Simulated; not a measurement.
# Hg5Sr, PBE with spin-orbit coupling: a self-consistent calculation at fixed positions

Program: an electronic-structure code (development build), plane waves with its own PAW datasets. The cell is a known structure type with other elements put in, at an estimated volume, with no exact symmetry. It was generated, and needn't be a real material.

## Input

Lengths are in Å, energies in eV and positions fractional. Keys for the starting density, mixing and convergence are left out.

```yaml
crystal:
  lattice:
    - [6.26290478, -0.0039934, 4.485e-05]
    - [-3.13491061, 5.42415453, -0.00106238]
    - [3.488e-05, -0.00092585, 4.82908432]
  atoms:
    - { symbol: Hg, position: [0.308122, 0.680754, 0.037481] }
    - { symbol: Hg, position: [0.664678, 0.310056, 0.993653] }
    - { symbol: Sr, position: [0.995083, 0.952723, 0.011563] }
    - { symbol: Hg, position: [0.52316, 0.017495, 0.501975] }
    - { symbol: Hg, position: [0.521175, 0.510461, 0.519922] }
    - { symbol: Hg, position: [0.990825, 0.496232, 0.461936] }
kpoints:
  mp_grid: { grid: [4, 4, 4], shift: [0.5, 0.5, 0.5] }
magnetization:
  noncollinear: true
  spin_orbit: true
scf:
  occupations: { method: fermi_dirac }
hamiltonian:
  pseudopotentials: { kind: paw_fr }
  xc: pbe
basis:
  ecutwfc: 420
```

## Result

- Free energy: -72816.0189 eV per cell, -12136.0031 eV per atom (its zero depends on the PAW datasets)
- Energy extrapolated to zero smearing: -72815.9551 eV per cell
- Valence electrons: 110
- k-points at the start of the run: 32
- Spin: spinor wavefunctions, with every site's spin moment under 0.01 μB

Electrons near each atom are the smooth valence density's integral over a sphere (radii in Å: Hg 1.40, Sr 1.40). The spheres may overlap, only waves up to 11 Å⁻¹ are summed, and the values aren't ionic charges.

| Atom | Electrons |
|---|---|
| Hg 1 | 18.62 |
| Hg 2 | 18.62 |
| Sr 3 | 7.94 |
| Hg 4 | 18.60 |
| Hg 5 | 18.55 |
| Hg 6 | 18.62 |

Long-wave Fourier components of the smooth valence density, as its integral over the cell times exp(-iG·r), in electrons:

| h k l | d, Å | Re | Im |
|---|---|---|---|
| 1 -1 0 | 5.426 | -32.4 | -4.35 |
| 0 1 0 | 5.422 | -23.7 | 0.66 |
| 1 0 0 | 5.420 | -24.3 | 4.68 |
| 0 0 1 | 4.829 | -9.43 | -5.30 |
| 1 -1 1 | 3.608 | 3.60 | 4.65 |
| 1 -1 -1 | 3.607 | -1.83 | -8.46 |
| 0 1 -1 | 3.607 | 4.47 | -0.66 |
| 1 0 -1 | 3.606 | 11.2 | -0.47 |
| 0 1 1 | 3.606 | 11.4 | 4.50 |
| 1 0 1 | 3.605 | 3.92 | -10.1 |
| 1 -2 0 | 3.132 | 15.7 | -2.66 |
| 2 -1 0 | 3.131 | 16.4 | 1.51 |
| 1 1 0 | 3.129 | 17.4 | 4.17 |
| 2 -2 0 | 2.713 | 34.2 | -3.96 |

This state isn't known to be the ground state.
